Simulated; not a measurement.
# Se4Na3K4, LDA: a self-consistent calculation at fixed positions

Program: an electronic-structure code (development build), plane waves with its own PAW datasets. The cell is a crystal's, with a point defect. It was generated, and needn't be a real material.

## Input

Lengths are in Å, energies in eV and positions fractional. Keys for the starting density, mixing and convergence are left out.

```yaml
crystal:
  lattice:
    - [7.764691, 0.087278, -0.057686]
    - [0.052142, 4.697322, 0.029881]
    - [-0.061893, 0.053664, 8.673476]
  atoms:
    - { symbol: Se, position: [0.211104, 0.283757, 0.397474] }
    - { symbol: Se, position: [0.263019, 0.718682, 0.890569] }
    - { symbol: Se, position: [0.744127, 0.213789, 0.091881] }
    - { symbol: Se, position: [0.778575, 0.729397, 0.642307] }
    - { symbol: Na, position: [0.376089, 0.287804, 0.104356] }
    - { symbol: Na, position: [0.82332, 0.181059, 0.43288] }
    - { symbol: Na, position: [0.648789, 0.771955, 0.927724] }
    - { symbol: K, position: [0.484352, 0.158466, 0.693126] }
    - { symbol: K, position: [0.072298, 0.731654, 0.195355] }
    - { symbol: K, position: [0.978036, 0.263026, 0.786908] }
    - { symbol: K, position: [0.552791, 0.728656, 0.331188] }
kpoints:
  mp_grid: { grid: [3, 4, 2], shift: [0.5, 0.0, 0.0] }
magnetization:
  spin_polarized: false
scf:
  occupations: { method: gaussian, width: 0.017 }
  lower_state_search: "off"
hamiltonian:
  pseudopotentials: { kind: paw }
  xc: lda
basis:
  ecutwfc: 420
```

## Result

- Free energy: -31927.6500 eV per cell, -2902.5136 eV per atom (its zero depends on the PAW datasets)
- Energy extrapolated to zero smearing: -31927.6486 eV per cell
- Valence electrons: 127
- k-points at the start of the run: 14
- Spin: not polarised

Electrons near each atom are the smooth valence density's integral over a sphere (radii in Å: Se 1.40, Na 1.40, K 1.40). The spheres may overlap, only waves up to 11 Å⁻¹ are summed, and the values aren't ionic charges.

| Atom | Electrons |
|---|---|
| Se 1 | 14.90 |
| Se 2 | 14.92 |
| Se 3 | 14.99 |
| Se 4 | 15.03 |
| Na 5 | 8.33 |
| Na 6 | 8.29 |
| Na 7 | 8.42 |
| K 8 | 7.86 |
| K 9 | 7.88 |
| K 10 | 7.88 |
| K 11 | 7.85 |

Long-wave Fourier components of the smooth valence density, as its integral over the cell times exp(-iG·r), in electrons:

| h k l | d, Å | Re | Im |
|---|---|---|---|
| 0 0 1 | 8.672 | 7.26 | 0.03 |
| 1 0 0 | 7.763 | -3.00 | 7.99 |
| 1 0 -1 | 5.827 | -0.89 | -3.12 |
| 1 0 1 | 5.742 | -15.1 | -4.21 |
| 0 1 0 | 4.696 | -0.32 | -5.49 |
| 0 0 2 | 4.336 | 1.13 | 4.82 |
| 0 1 1 | 4.152 | -21.4 | 9.26 |
| 0 1 -1 | 4.108 | 19.9 | 6.21 |
| 1 1 0 | 4.059 | -6.12 | 6.14 |
| 1 -1 0 | 3.979 | 0.95 | 15.6 |
| 2 0 0 | 3.881 | -34.2 | -0.01 |
| 1 0 -2 | 3.810 | -33.0 | 1.42 |
| 1 0 2 | 3.762 | 25.0 | 6.32 |
| 1 1 1 | 3.681 | 31.5 | -0.91 |

This state isn't known to be the ground state.
